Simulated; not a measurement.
# Mn3Ga, LDA with spin-orbit coupling: a self-consistent calculation at fixed positions

Program: an electronic-structure code (development build), plane waves with its own PAW datasets. The cell is a known structure type with other elements put in, at an estimated volume. It was generated, and needn't be a real material.

## Input

Lengths are in Å, energies in eV and positions fractional. Keys for the starting density, mixing and convergence are left out.

```yaml
crystal:
  lattice:
    - [3.844759, 0.0, 0.0]
    - [0.0, 3.844759, 0.0]
    - [0.0, 0.0, 3.844759]
  atoms:
    - { symbol: Mn, position: [0.0, 0.5, 0.5], spin: 4.5, spin_axis: [0.0, 0.0, 1.0] }
    - { symbol: Mn, position: [0.5, 0.0, 0.5], spin: -4.5, spin_axis: [0.0, 0.0, 1.0] }
    - { symbol: Mn, position: [0.5, 0.5, 0.0], spin: 4.5, spin_axis: [0.0, 0.0, 1.0] }
    - { symbol: Ga, position: [0.0, 0.0, 0.0] }
kpoints:
  mp_grid: { grid: [5, 5, 5], shift: [0.0, 0.0, 0.0] }
magnetization:
  noncollinear: true
  spin_orbit: true
scf:
  occupations: { method: methfessel_paxton, width: 0.1242 }
hamiltonian:
  pseudopotentials: { kind: paw_fr }
  xc: lda
basis:
  ecutwfc: 420
```

## Result

- Free energy: -15230.1064 eV per cell, -3807.5266 eV per atom (its zero depends on the PAW datasets)
- Energy extrapolated to zero smearing: -15230.1077 eV per cell
- Valence electrons: 58
- k-points at the start of the run: 27
- Spin: spinor wavefunctions
- Total spin moment of the cell: about (0.0, 0.0, 1.6) μB

Electrons near each atom are the smooth valence density's integral over a sphere (radii in Å: Mn 1.40, Ga 1.40). The spheres may overlap, only waves up to 11 Å⁻¹ are summed, and the values aren't ionic charges. The spin moments are the program's own, under a smooth weight round each atom that overlaps its neighbours', so an atom can show some of a neighbour's spin and they needn't add up to the total.

| Atom | Electrons | Spin moment (x, y, z), μB |
|---|---|---|
| Mn 1 | 14.48 | 0.00, 0.00, 2.26 |
| Mn 2 | 14.42 | 0.00, 0.00, -2.95 |
| Mn 3 | 14.48 | 0.00, 0.00, 2.26 |
| Ga 4 | 12.32 | 0.00, 0.00, -0.02 |

Long-wave Fourier components of the smooth valence density, as the integral over the cell of the density times exp(-iG·r), in electrons:

| h k l | d, Å | Re | Im |
|---|---|---|---|
| 0 0 1 | 3.845 | -1.58 | 0.00 |
| 0 1 0 | 3.845 | -1.69 | 0.00 |
| 1 0 0 | 3.845 | -1.58 | 0.00 |
| 0 1 1 | 2.719 | -1.10 | 0.00 |
| 0 1 -1 | 2.719 | -1.10 | 0.00 |
| 1 0 1 | 2.719 | -1.11 | 0.00 |
| 1 0 -1 | 2.719 | -1.11 | 0.00 |
| 1 1 0 | 2.719 | -1.10 | 0.00 |
| 1 -1 0 | 2.719 | -1.10 | 0.00 |
| 1 1 1 | 2.220 | 32.2 | 0.00 |
| 1 1 -1 | 2.220 | 32.2 | 0.00 |
| 1 -1 1 | 2.220 | 32.2 | 0.00 |
| 1 -1 -1 | 2.220 | 32.2 | 0.00 |
| 0 0 2 | 1.922 | 28.1 | 0.00 |

A later search on this cell and these settings reached a lower state, so the state above isn't the ground state.
